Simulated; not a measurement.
# NaMg5Sn4, PBE: a self-consistent calculation at fixed positions

Program: an electronic-structure code (development build), plane waves with its own PAW datasets. The cell is a known structure type with other elements put in, at an estimated volume. It was generated, and needn't be a real material.

## Input

Lengths are in Å, energies in eV and positions fractional. Keys for the starting density, mixing and convergence are left out.

```yaml
crystal:
  lattice:
    - [4.875214, 0.0, 0.0]
    - [-2.437607, 4.22206, 0.0]
    - [-2.437607, 1.407353, 10.944214]
  atoms:
    - { symbol: Na, position: [0.499, 0.501, 0.497] }
    - { symbol: Mg, position: [0.591, 0.409, 0.773] }
    - { symbol: Mg, position: [0.939, 0.061, 0.817] }
    - { symbol: Sn, position: [0.7673, 0.2327, 0.3019] }
    - { symbol: Sn, position: [0.6785, 0.3215, 0.0355] }
    - { symbol: Mg, position: [0.855, 0.145, 0.565] }
    - { symbol: Sn, position: [0.2213, 0.7787, 0.6639] }
    - { symbol: Mg, position: [0.06, 0.94, 0.18] }
    - { symbol: Sn, position: [0.3137, 0.6863, 0.9411] }
    - { symbol: Mg, position: [0.138, 0.862, 0.414] }
kpoints:
  mp_grid: { grid: [4, 4, 2], shift: [0.5, 0.5, 0.5] }
magnetization:
  spin_polarized: false
scf:
  occupations: { method: methfessel_paxton, width: 0.021 }
  lower_state_search: "off"
hamiltonian:
  pseudopotentials: { kind: paw }
  xc: pbe
basis:
  ecutwfc: 420
```

## Result

- Free energy: -35201.0109 eV per cell, -3520.1011 eV per atom (its zero depends on the PAW datasets)
- Energy extrapolated to zero smearing: -35201.0109 eV per cell
- Valence electrons: 115
- k-points at the start of the run: 10
- Spin: not polarised

Electrons near each atom are the smooth valence density's integral over a sphere (radii in Å: Na 1.40, Mg 1.40, Sn 1.40). The spheres may overlap, only waves up to 11 Å⁻¹ are summed, and the values aren't ionic charges.

| Atom | Electrons |
|---|---|
| Na 1 | 8.44 |
| Mg 2 | 9.03 |
| Mg 3 | 9.01 |
| Sn 4 | 12.31 |
| Sn 5 | 12.30 |
| Mg 6 | 9.05 |
| Sn 7 | 12.38 |
| Mg 8 | 8.86 |
| Sn 9 | 12.28 |
| Mg 10 | 9.08 |

Long-wave Fourier components of the smooth valence density, as its integral over the cell times exp(-iG·r), in electrons:

| h k l | d, Å | Re | Im |
|---|---|---|---|
| 0 0 1 | 10.944 | -2.10 | 8.98 |
| 0 0 2 | 5.472 | 2.61 | 3.59 |
| 0 1 0 | 4.188 | 5.40 | -4.52 |
| 1 0 0 | 4.188 | 5.40 | 4.52 |
| 1 -1 -1 | 4.188 | 5.45 | -4.52 |
| 0 1 1 | 4.089 | -13.9 | -9.30 |
| 1 0 -1 | 4.089 | -13.9 | 9.30 |
| 1 -1 0 | 4.089 | -14.0 | -9.33 |
| 0 1 -1 | 3.755 | 2.25 | 4.82 |
| 1 0 1 | 3.755 | 2.25 | -4.82 |
| 1 -1 -2 | 3.755 | 2.23 | 4.78 |
| 0 0 3 | 3.648 | 1.77 | 0.25 |
| 0 1 2 | 3.551 | -12.2 | 1.66 |
| 1 0 -2 | 3.551 | -12.2 | -1.66 |

This state isn't known to be the ground state.
